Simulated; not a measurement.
# Ag2La2Sb4, PBE: a self-consistent calculation at fixed positions

Program: an electronic-structure code (development build), plane waves with its own PAW datasets. The cell is strained, with displaced atoms. It was generated, and needn't be a real material.

## Input

Lengths are in Å, energies in eV and positions fractional. Keys for the starting density, mixing and convergence are left out.

```yaml
crystal:
  lattice:
    - [4.46783, 0.064179, -0.002214]
    - [0.064179, 4.448284, -0.003326]
    - [-0.005479, -0.008231, 10.987569]
  atoms:
    - { symbol: Ag, position: [0.758191, 0.188443, 0.002475] }
    - { symbol: Ag, position: [0.220151, 0.783419, 0.007361] }
    - { symbol: La, position: [0.210252, 0.259843, 0.815689] }
    - { symbol: La, position: [0.841668, 0.721541, 0.234698] }
    - { symbol: Sb, position: [0.269908, 0.291546, 0.335332] }
    - { symbol: Sb, position: [0.741464, 0.714169, 0.703089] }
    - { symbol: Sb, position: [0.777144, 0.256465, 0.497346] }
    - { symbol: Sb, position: [0.208728, 0.748826, 0.488054] }
kpoints:
  mp_grid: { grid: [4, 4, 2], shift: [0.5, 0.0, 0.0] }
magnetization:
  spin_polarized: false
scf:
  occupations: { method: methfessel_paxton, width: 0.0117 }
  lower_state_search: "off"
hamiltonian:
  pseudopotentials: { kind: paw }
  xc: pbe
basis:
  ecutwfc: 420
```

## Result

- Free energy: -53618.5517 eV per cell, -6702.3190 eV per atom (its zero depends on the PAW datasets)
- Energy extrapolated to zero smearing: -53618.5516 eV per cell
- Valence electrons: 120
- k-points at the start of the run: 16
- Spin: not polarised

Electrons near each atom are the smooth valence density's integral over a sphere (radii in Å: Ag 1.40, La 1.40, Sb 1.40). The spheres may overlap, only waves up to 11 Å⁻¹ are summed, and the values aren't ionic charges.

| Atom | Electrons |
|---|---|
| Ag 1 | 18.06 |
| Ag 2 | 18.07 |
| La 3 | 8.22 |
| La 4 | 8.27 |
| Sb 5 | 13.38 |
| Sb 6 | 13.15 |
| Sb 7 | 13.17 |
| Sb 8 | 13.23 |

Long-wave Fourier components of the smooth valence density, as its integral over the cell times exp(-iG·r), in electrons:

| h k l | d, Å | Re | Im |
|---|---|---|---|
| 0 0 1 | 10.988 | 1.77 | -1.83 |
| 0 0 2 | 5.494 | 28.7 | 8.51 |
| 1 0 0 | 4.466 | 11.9 | -0.22 |
| 0 1 0 | 4.447 | 1.41 | 0.92 |
| 1 0 -1 | 4.139 | 11.4 | 2.26 |
| 1 0 1 | 4.136 | -9.88 | -1.25 |
| 0 1 -1 | 4.124 | 18.2 | 0.57 |
| 0 1 1 | 4.120 | 4.37 | 1.80 |
| 0 0 3 | 3.663 | 20.0 | -9.08 |
| 1 0 -2 | 3.467 | -13.7 | -3.65 |
| 1 0 2 | 3.464 | 23.6 | -3.92 |
| 0 1 -2 | 3.459 | -6.10 | -2.73 |
| 0 1 2 | 3.454 | 29.8 | -5.85 |
| 1 1 0 | 3.198 | 17.7 | 6.40 |

This state isn't known to be the ground state.
